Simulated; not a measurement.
# Ir3Nb, PBE with spin-orbit coupling: a self-consistent calculation at fixed positions

Program: an electronic-structure code (development build), plane waves with its own PAW datasets. The cell is a known structure type with other elements put in, then strained and with its atoms displaced. It was generated, and needn't be a real material.

## Input

Lengths are in Å, energies in eV and positions fractional. Keys for the starting density, mixing and convergence are left out.

```yaml
crystal:
  lattice:
    - [3.859841, 0.019346, 0.001913]
    - [0.019346, 3.856486, 0.001489]
    - [0.001913, 0.001489, 3.902417]
  atoms:
    - { symbol: Ir, position: [0.013643, 0.492179, 0.502237] }
    - { symbol: Ir, position: [0.498427, 0.994467, 0.509322] }
    - { symbol: Ir, position: [0.513744, 0.525609, 0.979618] }
    - { symbol: Nb, position: [0.007018, 0.010501, 0.991219] }
kpoints:
  mp_grid: { grid: [5, 5, 5], shift: [0.0, 0.5, 0.0] }
magnetization:
  noncollinear: true
  spin_orbit: true
scf:
  occupations: { method: fermi_dirac }
hamiltonian:
  pseudopotentials: { kind: paw_fr }
  xc: pbe
basis:
  ecutwfc: 420
```

## Result

- Free energy: -40456.9788 eV per cell, -10114.2447 eV per atom (its zero depends on the PAW datasets)
- Energy extrapolated to zero smearing: -40456.9536 eV per cell
- Valence electrons: 64
- k-points at the start of the run: 63
- Spin: spinor wavefunctions, with every site's spin moment under 0.01 μB

Electrons near each atom are the smooth valence density's integral over a sphere (radii in Å: Ir 1.40, Nb 1.40). The spheres may overlap, only waves up to 11 Å⁻¹ are summed, and the values aren't ionic charges.

| Atom | Electrons |
|---|---|
| Ir 1 | 16.28 |
| Ir 2 | 16.30 |
| Ir 3 | 16.30 |
| Nb 4 | 11.67 |

Long-wave Fourier components of the smooth valence density, as its integral over the cell times exp(-iG·r), in electrons:

| h k l | d, Å | Re | Im |
|---|---|---|---|
| 0 0 1 | 3.902 | -3.69 | 2.95 |
| 1 0 0 | 3.860 | -3.59 | -0.49 |
| 0 1 0 | 3.856 | -3.44 | 1.21 |
| 1 0 1 | 2.745 | -2.92 | 0.17 |
| 0 1 1 | 2.744 | -2.96 | 0.80 |
| 1 0 -1 | 2.743 | -2.79 | 2.58 |
| 0 1 -1 | 2.742 | -2.61 | 1.57 |
| 1 1 0 | 2.742 | -3.26 | -2.98 |
| 1 -1 0 | 2.715 | -2.88 | 2.23 |
| 1 1 1 | 2.245 | 25.0 | -1.51 |
| 1 1 -1 | 2.242 | 24.5 | -2.70 |
| 1 -1 1 | 2.228 | 24.5 | 0.14 |
| 1 -1 -1 | 2.228 | 24.7 | -1.10 |
| 0 0 2 | 1.951 | 19.4 | 0.97 |

This state isn't known to be the ground state.
